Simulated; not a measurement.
# ZrAg, PBE: a self-consistent calculation at fixed positions

Program: an electronic-structure code (development build), plane waves with its own PAW datasets. The cell is a crystal's, with a point defect. It was generated, and needn't be a real material.

## Input

Lengths are in Å, energies in eV and positions fractional. Keys for the starting density, mixing and convergence are left out.

```yaml
crystal:
  lattice:
    - [0.00305, 3.252654, -0.005784]
    - [3.254076, 0.00305, 0.00141]
    - [1.625956, 1.638544, -5.982322]
  atoms:
    - { symbol: Zr, position: [0.77343, 0.731179, 0.602857] }
    - { symbol: Ag, position: [0.926117, 0.984579, 0.97754] }
kpoints:
  mp_grid: { grid: [6, 6, 3], shift: [0.0, 0.5, 0.0] }
magnetization:
  spin_polarized: false
scf:
  occupations: { method: fermi_dirac, width: 0.0446 }
  lower_state_search: "off"
hamiltonian:
  pseudopotentials: { kind: paw }
  xc: pbe
basis:
  ecutwfc: 420
```

## Result

- Free energy: -11772.6287 eV per cell, -5886.3144 eV per atom (its zero depends on the PAW datasets)
- Energy extrapolated to zero smearing: -11772.6190 eV per cell
- Valence electrons: 31
- k-points at the start of the run: 54
- Spin: not polarised

Electrons near each atom are the smooth valence density's integral over a sphere (radii in Å: Zr 1.40, Ag 1.40). The spheres may overlap, only waves up to 11 Å⁻¹ are summed, and the values aren't ionic charges.

| Atom | Electrons |
|---|---|
| Zr 1 | 9.80 |
| Ag 2 | 17.91 |

Long-wave Fourier components of the smooth valence density, as its integral over the cell times exp(-iG·r), in electrons:

| h k l | d, Å | Re | Im |
|---|---|---|---|
| 0 0 1 | 5.980 | 9.07 | 8.28 |
| 1 0 1 | 3.142 | 6.34 | 3.29 |
| 0 1 0 | 3.141 | 12.2 | 7.23 |
| 0 1 1 | 3.139 | 9.55 | -2.08 |
| 1 0 0 | 3.136 | 12.5 | 11.8 |
| 0 0 2 | 2.990 | 13.6 | -2.21 |
| 1 0 2 | 2.525 | 12.6 | 8.03 |
| 0 1 -1 | 2.522 | 14.2 | -3.97 |
| 0 1 2 | 2.520 | 14.5 | 5.89 |
| 1 0 -1 | 2.516 | 12.6 | -0.78 |
| 1 1 1 | 2.303 | 10.7 | 3.92 |
| 1 -1 0 | 2.298 | 13.1 | 2.52 |
| 1 1 2 | 2.150 | 5.20 | 10.3 |
| 1 -1 1 | 2.148 | 5.79 | 7.30 |

This state isn't known to be the ground state.
